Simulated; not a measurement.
# Sc2Fe4, PBE with spin-orbit coupling: a self-consistent calculation at fixed positions

Program: an electronic-structure code (development build), plane waves with its own PAW datasets. The cell is strained, with displaced atoms. It was generated, and needn't be a real material.

## Input

Lengths are in Å, energies in eV and positions fractional. Keys for the starting density, mixing and convergence are left out.

```yaml
crystal:
  lattice:
    - [0.045585, 3.629133, 3.654412]
    - [3.597065, 0.054341, 3.645656]
    - [3.594489, 3.6178, 0.056917]
  atoms:
    - { symbol: Sc, position: [0.922487, 0.051275, 0.061524] }
    - { symbol: Sc, position: [0.203482, 0.303338, 0.168651] }
    - { symbol: Fe, position: [0.562071, 0.69774, 0.605811], spin: 4, spin_axis: [0.70477, 0.70934, 0.01116] }
    - { symbol: Fe, position: [0.067906, 0.683138, 0.595399], spin: 4, spin_axis: [0.70477, 0.70934, 0.01116] }
    - { symbol: Fe, position: [0.571486, 0.628623, 0.180758], spin: 4, spin_axis: [0.70477, 0.70934, 0.01116] }
    - { symbol: Fe, position: [0.669066, 0.133291, 0.622601], spin: 4, spin_axis: [0.70477, 0.70934, 0.01116] }
kpoints:
  mp_grid: { grid: [4, 4, 4], shift: [0.0, 0.0, 0.0] }
magnetization:
  noncollinear: true
  spin_orbit: true
scf:
  occupations: { method: fermi_dirac }
hamiltonian:
  pseudopotentials: { kind: paw_fr }
  xc: pbe
basis:
  ecutwfc: 420
```

## Result

- Free energy: -22194.3386 eV per cell, -3699.0564 eV per atom (its zero depends on the PAW datasets)
- Energy extrapolated to zero smearing: -22194.2294 eV per cell
- Valence electrons: 86
- k-points at the start of the run: 64
- Spin: spinor wavefunctions
- Total spin moment of the cell: about (1.7, -2.5, -6.1) μB

Electrons near each atom are the smooth valence density's integral over a sphere (radii in Å: Sc 1.40, Fe 1.40). The spheres may overlap, only waves up to 11 Å⁻¹ are summed, and the values aren't ionic charges. The spin moments are the program's own, under a smooth weight round each atom that overlaps its neighbours', so an atom can show some of a neighbour's spin and they needn't add up to the total.

| Atom | Electrons | Spin moment (x, y, z), μB |
|---|---|---|
| Sc 1 | 9.71 | -0.08, 0.12, 0.28 |
| Sc 2 | 9.66 | -0.08, 0.12, 0.28 |
| Fe 3 | 15.65 | 0.54, -0.83, -1.98 |
| Fe 4 | 15.93 | 0.46, -0.64, -1.58 |
| Fe 5 | 15.82 | 0.46, -0.70, -1.69 |
| Fe 6 | 15.93 | 0.47, -0.68, -1.68 |

Long-wave Fourier components of the smooth valence density, as the integral over the cell of the density times exp(-iG·r), in electrons:

| h k l | d, Å | Re | Im |
|---|---|---|---|
| 1 1 1 | 4.213 | -16.3 | -10.8 |
| 1 0 0 | 4.143 | -9.25 | 13.1 |
| 0 1 0 | 4.130 | -5.05 | 14.4 |
| 0 0 1 | 4.126 | -14.1 | 2.90 |
| 1 1 0 | 3.621 | 7.21 | 1.50 |
| 1 0 1 | 3.596 | -1.20 | -4.27 |
| 0 1 1 | 3.573 | -2.98 | -5.97 |
| 2 1 1 | 2.575 | 9.55 | -7.36 |
| 1 2 1 | 2.560 | 11.3 | 3.00 |
| 1 1 2 | 2.549 | 7.26 | 4.14 |
| 0 1 -1 | 2.529 | 6.28 | -17.2 |
| 1 0 -1 | 2.526 | 10.3 | -5.48 |
| 1 -1 0 | 2.519 | 6.73 | 13.8 |
| 2 2 1 | 2.201 | 13.7 | -20.8 |

This state isn't known to be the ground state.
